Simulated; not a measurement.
# Sb4Nb2, a composed functional: a self-consistent calculation at fixed positions

Program: an electronic-structure code (development build), plane waves with its own PAW datasets. The cell is strained, with displaced atoms. It was generated, and needn't be a real material.

## Input

Lengths are in Å, energies in eV and positions fractional. Keys for the starting density, mixing and convergence are left out.

```yaml
crystal:
  lattice:
    - [0.00085, 3.64335, 0.000225]
    - [5.132533, -1.820476, -0.001558]
    - [-0.944211, 1.821008, -7.230358]
  atoms:
    - { symbol: Sb, position: [0.139552, 0.242363, 0.963112] }
    - { symbol: Sb, position: [0.84572, 0.748026, 0.029804] }
    - { symbol: Nb, position: [0.841226, 0.393948, 0.703384] }
    - { symbol: Nb, position: [0.158437, 0.607318, 0.302485] }
    - { symbol: Sb, position: [0.574988, 0.783085, 0.606243] }
    - { symbol: Sb, position: [0.378559, 0.201403, 0.396255] }
kpoints:
  mp_grid: { grid: [5, 4, 3], shift: [0.5, 0.5, 0.0] }
magnetization:
  spin_polarized: false
scf:
  occupations: { method: fermi_dirac }
  lower_state_search: "off"
hamiltonian:
  pseudopotentials: { kind: paw }
  xc: { exchange: b88, correlation: lda }
basis:
  ecutwfc: 420
```

## Result

- Free energy: -35478.0853 eV per cell, -5913.0142 eV per atom (its zero depends on the PAW datasets)
- Energy extrapolated to zero smearing: -35478.0669 eV per cell
- Valence electrons: 86
- k-points at the start of the run: 30
- Spin: not polarised

Electrons near each atom are the smooth valence density's integral over a sphere (radii in Å: Sb 1.40, Nb 1.40). The spheres may overlap, only waves up to 11 Å⁻¹ are summed, and the values aren't ionic charges.

| Atom | Electrons |
|---|---|
| Sb 1 | 13.36 |
| Sb 2 | 13.37 |
| Nb 3 | 11.41 |
| Nb 4 | 11.35 |
| Sb 5 | 13.30 |
| Sb 6 | 13.27 |

Long-wave Fourier components of the smooth valence density, as its integral over the cell times exp(-iG·r), in electrons:

| h k l | d, Å | Re | Im |
|---|---|---|---|
| 0 0 1 | 7.231 | -1.98 | 0.88 |
| 0 1 0 | 5.090 | -9.36 | 0.37 |
| 0 1 -1 | 4.441 | -2.07 | 0.38 |
| 0 1 1 | 3.930 | 2.27 | -0.78 |
| 0 0 2 | 3.615 | 10.4 | 1.24 |
| 1 0 0 | 3.371 | 4.34 | -1.76 |
| 1 -1 1 | 3.370 | 5.59 | -1.13 |
| 1 0 1 | 3.306 | 5.45 | 2.03 |
| 1 -1 0 | 3.305 | 7.99 | 0.84 |
| 0 1 -2 | 3.146 | -9.16 | -0.46 |
| 1 0 -1 | 2.855 | 32.3 | 2.95 |
| 1 -1 2 | 2.854 | 33.0 | 1.67 |
| 0 1 2 | 2.783 | 27.2 | 0.93 |
| 1 0 2 | 2.739 | 20.8 | 2.03 |

This state isn't known to be the ground state.
